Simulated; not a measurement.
# Zr4Sb2Te4, r2SCAN with spin-orbit coupling: a self-consistent calculation at fixed positions

Program: an electronic-structure code (development build), plane waves with its own PAW datasets. The cell is a known structure type with other elements put in, at an estimated volume. It was generated, and needn't be a real material.

## Input

Lengths are in Å, energies in eV and positions fractional. Keys for the starting density, mixing and convergence are left out.

```yaml
crystal:
  lattice:
    - [2.040569, 3.534365, 0.0]
    - [-2.040569, 3.534365, 0.0]
    - [0.0, 0.0, 16.372575]
  atoms:
    - { symbol: Zr, position: [0.0, 0.0, 0.1657] }
    - { symbol: Zr, position: [0.0, 0.0, 0.6657] }
    - { symbol: Zr, position: [0.0, 0.0, 0.3343] }
    - { symbol: Zr, position: [0.0, 0.0, 0.8343] }
    - { symbol: Sb, position: [0.33333, 0.33334, 0.25] }
    - { symbol: Sb, position: [0.66666, 0.66667, 0.75] }
    - { symbol: Te, position: [0.33333, 0.33334, 0.58704] }
    - { symbol: Te, position: [0.66666, 0.66667, 0.08704] }
    - { symbol: Te, position: [0.33333, 0.33334, 0.91296] }
    - { symbol: Te, position: [0.66667, 0.66667, 0.41296] }
kpoints:
  mp_grid: { grid: [5, 5, 2], shift: [0.0, 0.0, 0.0] }
magnetization:
  noncollinear: true
  spin_orbit: true
scf:
  occupations: { method: cold, width: 0.1952 }
hamiltonian:
  pseudopotentials: { kind: paw_fr }
  xc: r2scan
basis:
  ecutwfc: 500
```

## Result

- Free energy: -57672.7882 eV per cell, -5767.2788 eV per atom (its zero depends on the PAW datasets)
- Energy extrapolated to zero smearing: -57672.7869 eV per cell
- Valence electrons: 142
- k-points at the start of the run: 10
- Spin: spinor wavefunctions, with every site's spin moment under 0.01 μB

Electrons near each atom are the smooth valence density's integral over a sphere (radii in Å: Zr 1.40, Sb 1.40, Te 1.40). The spheres may overlap, only waves up to 11 Å⁻¹ are summed, and the values aren't ionic charges.

| Atom | Electrons |
|---|---|
| Zr 1 | 10.48 |
| Zr 2 | 10.48 |
| Zr 3 | 10.48 |
| Zr 4 | 10.48 |
| Sb 5 | 13.68 |
| Sb 6 | 13.68 |
| Te 7 | 14.41 |
| Te 8 | 14.41 |
| Te 9 | 14.41 |
| Te 10 | 14.41 |

Long-wave Fourier components of the smooth valence density, as its integral over the cell times exp(-iG·r), in electrons:

| h k l | d, Å | Re | Im |
|---|---|---|---|
| 0 0 2 | 8.186 | -21.5 | 0.00 |
| 0 0 4 | 4.093 | -21.4 | 0.00 |
| 1 0 0 | 3.534 | -3.18 | 0.00 |
| 0 1 0 | 3.534 | -3.18 | 0.00 |
| 1 1 0 | 3.534 | -3.18 | 0.00 |
| 1 0 1 | 3.455 | 1.79 | 0.00 |
| 1 0 -1 | 3.455 | -1.79 | 0.00 |
| 0 1 1 | 3.455 | 1.79 | 0.00 |
| 0 1 -1 | 3.455 | -1.79 | 0.00 |
| 1 1 1 | 3.455 | -1.79 | 0.00 |
| 1 1 -1 | 3.455 | 1.79 | 0.00 |
| 1 0 2 | 3.245 | -12.5 | 0.00 |
| 1 0 -2 | 3.245 | -12.5 | 0.00 |
| 0 1 2 | 3.245 | -12.5 | 0.00 |

A later search on this cell and these settings reached a state 1.4 meV per atom lower, so the state above isn't the ground state.
